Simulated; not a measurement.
# P4Ti2, PBE: a self-consistent calculation at fixed positions

Program: an electronic-structure code (development build), plane waves with its own PAW datasets. The cell is a known structure type with other elements put in, then strained and with its atoms displaced. It was generated, and needn't be a real material.

## Input

Lengths are in Å, energies in eV and positions fractional. Keys for the starting density, mixing and convergence are left out.

```yaml
crystal:
  lattice:
    - [-0.00529, 3.107523, 0.000686]
    - [4.21568, -1.560921, -0.002217]
    - [-0.630277, 1.553435, -6.314988]
  atoms:
    - { symbol: P, position: [0.623823, 0.829833, 0.5877] }
    - { symbol: P, position: [0.409303, 0.166344, 0.406586] }
    - { symbol: P, position: [0.065345, 0.163499, 0.975408] }
    - { symbol: P, position: [0.917104, 0.794781, 0.051057] }
    - { symbol: Ti, position: [0.814794, 0.373936, 0.688798] }
    - { symbol: Ti, position: [0.218582, 0.626596, 0.298599] }
kpoints:
  mp_grid: { grid: [6, 4, 3], shift: [0.5, 0.0, 0.0] }
magnetization:
  spin_polarized: false
scf:
  occupations: { method: fermi_dirac, width: 0.0158 }
  lower_state_search: "off"
hamiltonian:
  pseudopotentials: { kind: paw }
  xc: pbe
basis:
  ecutwfc: 420
```

## Result

- Free energy: -8021.9873 eV per cell, -1336.9979 eV per atom (its zero depends on the PAW datasets)
- Energy extrapolated to zero smearing: -8021.9859 eV per cell
- Valence electrons: 44
- k-points at the start of the run: 36
- Spin: not polarised

Electrons near each atom are the smooth valence density's integral over a sphere (radii in Å: P 1.39, Ti 1.40). The spheres may overlap, only waves up to 11 Å⁻¹ are summed, and the values aren't ionic charges.

| Atom | Electrons |
|---|---|
| P 1 | 4.97 |
| P 2 | 5.00 |
| P 3 | 5.35 |
| P 4 | 5.55 |
| Ti 5 | 11.38 |
| Ti 6 | 11.59 |

Long-wave Fourier components of the smooth valence density, as its integral over the cell times exp(-iG·r), in electrons:

| h k l | d, Å | Re | Im |
|---|---|---|---|
| 0 0 1 | 6.316 | -6.14 | -1.07 |
| 0 1 0 | 4.192 | -7.39 | 0.41 |
| 0 1 -1 | 3.663 | -6.16 | 0.50 |
| 0 1 1 | 3.345 | 13.4 | 0.61 |
| 0 0 2 | 3.158 | -6.51 | -1.49 |
| 1 -1 1 | 2.864 | 10.1 | -0.74 |
| 1 0 0 | 2.858 | 4.53 | -0.04 |
| 1 -1 0 | 2.821 | -9.44 | 1.07 |
| 1 0 1 | 2.815 | -9.83 | 0.72 |
| 0 1 -2 | 2.651 | 11.4 | -1.07 |
| 1 -1 2 | 2.437 | 7.47 | -0.52 |
| 1 0 -1 | 2.434 | 13.1 | -1.40 |
| 0 1 2 | 2.411 | 4.38 | 0.10 |
| 1 -1 -1 | 2.361 | 0.99 | 0.12 |

This state isn't known to be the ground state.
